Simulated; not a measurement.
# MgN2Be2, r2SCAN: a self-consistent calculation at fixed positions

Program: an electronic-structure code (development build), plane waves with its own PAW datasets. The cell is strained, with displaced atoms. It was generated, and needn't be a real material.

## Input

Lengths are in Å, energies in eV and positions fractional. Keys for the starting density, mixing and convergence are left out.

```yaml
crystal:
  lattice:
    - [1.485724, 2.652023, -0.04705]
    - [-1.524984, 2.674689, 0.048665]
    - [-0.164788, 0.001606, 5.039578]
  atoms:
    - { symbol: Mg, position: [0.016112, 0.99212, 0.012756] }
    - { symbol: "N", position: [0.336797, 0.314444, 0.289761] }
    - { symbol: "N", position: [0.678396, 0.661775, 0.73527] }
    - { symbol: Be, position: [0.346223, 0.336686, 0.626076] }
    - { symbol: Be, position: [0.6632, 0.692023, 0.374644] }
kpoints:
  mp_grid: { grid: [7, 7, 4], shift: [0.5, 0.5, 0.0] }
magnetization:
  spin_polarized: false
scf:
  occupations: { method: fermi_dirac }
  lower_state_search: "off"
hamiltonian:
  pseudopotentials: { kind: paw }
  xc: r2scan
basis:
  ecutwfc: 500
```

## Result

- Free energy: -2888.3934 eV per cell, -577.6787 eV per atom (its zero depends on the PAW datasets)
- Energy extrapolated to zero smearing: -2888.3934 eV per cell
- Valence electrons: 24
- k-points at the start of the run: 99
- Spin: not polarised

Electrons near each atom are the smooth valence density's integral over a sphere (radii in Å: Mg 1.40, N 1.02, Be 1.31). The spheres may overlap, only waves up to 11 Å⁻¹ are summed, and the values aren't ionic charges.

| Atom | Electrons |
|---|---|
| Mg 1 | 9.51 |
| N 2 | 5.16 |
| N 3 | 5.08 |
| Be 4 | 3.35 |
| Be 5 | 3.37 |

Long-wave Fourier components of the smooth valence density, as the integral over the cell of the density times exp(-iG·r), in electrons:

| h k l | d, Å | Re | Im |
|---|---|---|---|
| 0 0 1 | 5.032 | 5.22 | -0.53 |
| 1 1 0 | 2.663 | 2.72 | -0.40 |
| 0 1 0 | 2.635 | 3.44 | 0.12 |
| 1 0 0 | 2.601 | 3.26 | -0.54 |
| 0 0 2 | 2.516 | 0.87 | -0.15 |
| 0 1 1 | 2.390 | 2.38 | -0.22 |
| 1 0 -1 | 2.365 | 11.5 | 0.03 |
| 1 1 -1 | 2.354 | 2.86 | -0.32 |
| 1 1 1 | 2.354 | 11.2 | -1.06 |
| 0 1 -1 | 2.282 | 11.0 | 1.60 |
| 1 0 1 | 2.260 | 2.47 | -0.60 |
| 0 1 2 | 1.873 | 8.08 | -0.80 |
| 1 0 -2 | 1.861 | 6.11 | 0.42 |
| 1 1 -2 | 1.829 | 8.10 | 1.13 |

This state isn't known to be the ground state.
